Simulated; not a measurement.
# O4TbBi2I, PBE +U: a self-consistent calculation at fixed positions

Program: an electronic-structure code (development build), plane waves with its own PAW datasets. The cell is strained, with displaced atoms. It was generated, and needn't be a real material.

## Input

Lengths are in Å, energies in eV and positions fractional. Keys for the starting density, mixing and convergence are left out.

```yaml
crystal:
  lattice:
    - [3.819046, 0.014455, -0.03175]
    - [0.014455, 3.825122, -0.039343]
    - [-0.077668, -0.096241, 9.593987]
  atoms:
    - { symbol: O, position: [0.498992, 0.011888, 0.856307] }
    - { symbol: O, position: [0.037567, 0.47095, 0.846564] }
    - { symbol: O, position: [0.508436, 0.980293, 0.139027] }
    - { symbol: O, position: [0.013549, 0.527902, 0.157358] }
    - { symbol: Tb, position: [0.995044, 0.000547, 0.989336] }
    - { symbol: Bi, position: [0.480283, 0.470899, 0.737997] }
    - { symbol: Bi, position: [0.510194, 0.50209, 0.263764] }
    - { symbol: I, position: [0.975291, 0.025241, 0.511065] }
kpoints:
  mp_grid: { grid: [5, 5, 2], shift: [0.5, 0.0, 0.5] }
magnetization:
  spin_polarized: true
scf:
  occupations: { method: fermi_dirac, width: 0.0171 }
hamiltonian:
  pseudopotentials: { kind: paw }
  xc: pbe
  hubbard:
    projectors: all-electron-ortho-atomic
    sites: [{ species: Tb, l: f, u: 3.34, j: 0.72 }]
basis:
  ecutwfc: 420
```

## Result

- Free energy: -44523.3546 eV per cell, -5565.4193 eV per atom (its zero depends on the PAW datasets)
- Energy extrapolated to zero smearing: -44523.3546 eV per cell
- Valence electrons: 90
- k-points at the start of the run: 25
- Spin: collinear
- Total spin moment of the cell: about 6.0 μB

Electrons near each atom are the smooth valence density's integral over a sphere (radii in Å: O 0.95, Tb 1.40, Bi 1.40, I 1.40). The spheres may overlap, only waves up to 11 Å⁻¹ are summed, and the values aren't ionic charges. The spin moments are the program's own, from other spheres that don't overlap.

| Atom | Electrons | Spin moment, μB |
|---|---|---|
| O 1 | 5.76 | 0.00 |
| O 2 | 5.79 | 0.00 |
| O 3 | 5.69 | 0.01 |
| O 4 | 5.71 | 0.00 |
| Tb 5 | 16.81 | 5.85 |
| Bi 6 | 12.95 | 0.00 |
| Bi 7 | 12.81 | 0.00 |
| I 8 | 15.15 | 0.00 |

Eigenvalues of the Hubbard occupation matrices (spin up; spin down):

- Tb 5 4f: 1.00 1.00 1.00 1.00 1.00 1.00 1.00; 0.01 0.01 0.01 0.01 0.02 0.04 1.00

Long-wave Fourier components of the smooth valence density, as its integral over the cell times exp(-iG·r), in electrons:

| h k l | d, Å | Re | Im |
|---|---|---|---|
| 0 0 1 | 9.591 | 13.5 | 2.32 |
| 0 0 2 | 4.796 | 0.09 | 0.34 |
| 0 1 0 | 3.825 | 6.46 | -3.37 |
| 1 0 0 | 3.819 | 6.11 | 0.35 |
| 0 1 -1 | 3.577 | -0.17 | 0.05 |
| 1 0 -1 | 3.568 | 0.00 | -3.55 |
| 1 0 1 | 3.528 | 4.69 | -0.70 |
| 0 1 1 | 3.528 | 8.02 | 3.98 |
| 0 0 3 | 3.197 | -12.1 | 4.54 |
| 0 1 -2 | 3.020 | 36.5 | -0.21 |
| 1 0 -2 | 3.011 | 34.5 | 2.81 |
| 1 0 2 | 2.964 | 35.7 | 2.77 |
| 0 1 2 | 2.961 | 39.7 | -0.53 |
| 1 1 0 | 2.712 | 16.8 | 3.13 |

This state isn't known to be the ground state. An open f shell has many self-consistent states, and a run often ends in a higher one.
